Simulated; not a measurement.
# Gd2Ag2Ge2, a composed functional: a self-consistent calculation at fixed positions

Program: an electronic-structure code (development build), plane waves with its own PAW datasets. The cell is a known structure type with other elements put in, at an estimated volume. It was generated, and needn't be a real material.

## Input

Lengths are in Å, energies in eV and positions fractional. Keys for the starting density, mixing and convergence are left out.

```yaml
crystal:
  lattice:
    - [2.27150728, 3.93436282, 0.0]
    - [-2.27150728, 3.93436282, 0.0]
    - [0.0, 0.0, 7.70878812]
  atoms:
    - { symbol: Gd, position: [0.0, 0.0, 0.25], spin: 7.0 }
    - { symbol: Gd, position: [0.0, 0.0, 0.75], spin: 7.0 }
    - { symbol: Ag, position: [0.3333, 0.3334, 0.0052], spin: 0.0 }
    - { symbol: Ag, position: [0.6666, 0.6667, 0.5052], spin: 0.0 }
    - { symbol: Ge, position: [0.3333, 0.3334, 0.4547], spin: 0.0 }
    - { symbol: Ge, position: [0.6666, 0.6667, 0.9547], spin: 0.0 }
kpoints:
  mp_grid: { grid: [5, 5, 3], shift: [0, 0, 0] }
magnetization:
  spin_polarized: true
scf:
  occupations: { method: gaussian, width: 0.0261 }
hamiltonian:
  pseudopotentials: { kind: paw }
  xc:
    exchange: pbe
    correlation: pbe
    exx: { coeff: 0.327, omega: 0.326 }
basis:
  ecutwfc: 420
```

## Result

- Free energy: -42457.1532 eV per cell, -7076.1922 eV per atom (its zero depends on the PAW datasets)
- Energy extrapolated to zero smearing: -42457.1530 eV per cell
- Valence electrons: 102
- k-points at the start of the run: 24
- Spin: collinear
- Total spin moment of the cell: about 14.1 μB

Electrons near each atom are the smooth valence density's integral over a sphere (radii in Å: Gd 1.40, Ag 1.40, Ge 1.40). The spheres may overlap, only waves up to 11 Å⁻¹ are summed, and the values aren't ionic charges. The spin moments are the program's own, from other spheres that don't overlap.

| Atom | Electrons | Spin moment, μB |
|---|---|---|
| Gd 1 | 15.54 | 7.08 |
| Gd 2 | 15.54 | 7.08 |
| Ag 3 | 18.20 | -0.01 |
| Ag 4 | 18.20 | -0.01 |
| Ge 5 | 12.96 | -0.07 |
| Ge 6 | 12.96 | -0.07 |

Long-wave Fourier components of the smooth valence density, as the integral over the cell of the density times exp(-iG·r), in electrons:

| h k l | d, Å | Re | Im |
|---|---|---|---|
| 0 1 0 | 3.934 | -0.90 | 0.01 |
| 1 0 0 | 3.934 | -0.90 | -0.01 |
| 1 1 0 | 3.934 | -0.88 | 0.00 |
| 0 0 2 | 3.854 | 23.1 | 10.0 |
| 0 1 1 | 3.504 | -5.98 | -6.67 |
| 0 1 -1 | 3.504 | 5.97 | -6.68 |
| 1 0 1 | 3.504 | -5.97 | -6.68 |
| 1 0 -1 | 3.504 | 5.98 | -6.67 |
| 1 1 1 | 3.504 | 5.98 | 6.68 |
| 1 1 -1 | 3.504 | -5.98 | 6.68 |
| 0 1 2 | 2.753 | -38.6 | -4.19 |
| 0 1 -2 | 2.753 | -38.6 | 4.20 |
| 1 0 2 | 2.753 | -38.6 | -4.20 |
| 1 0 -2 | 2.753 | -38.6 | 4.19 |

This state isn't known to be the ground state.
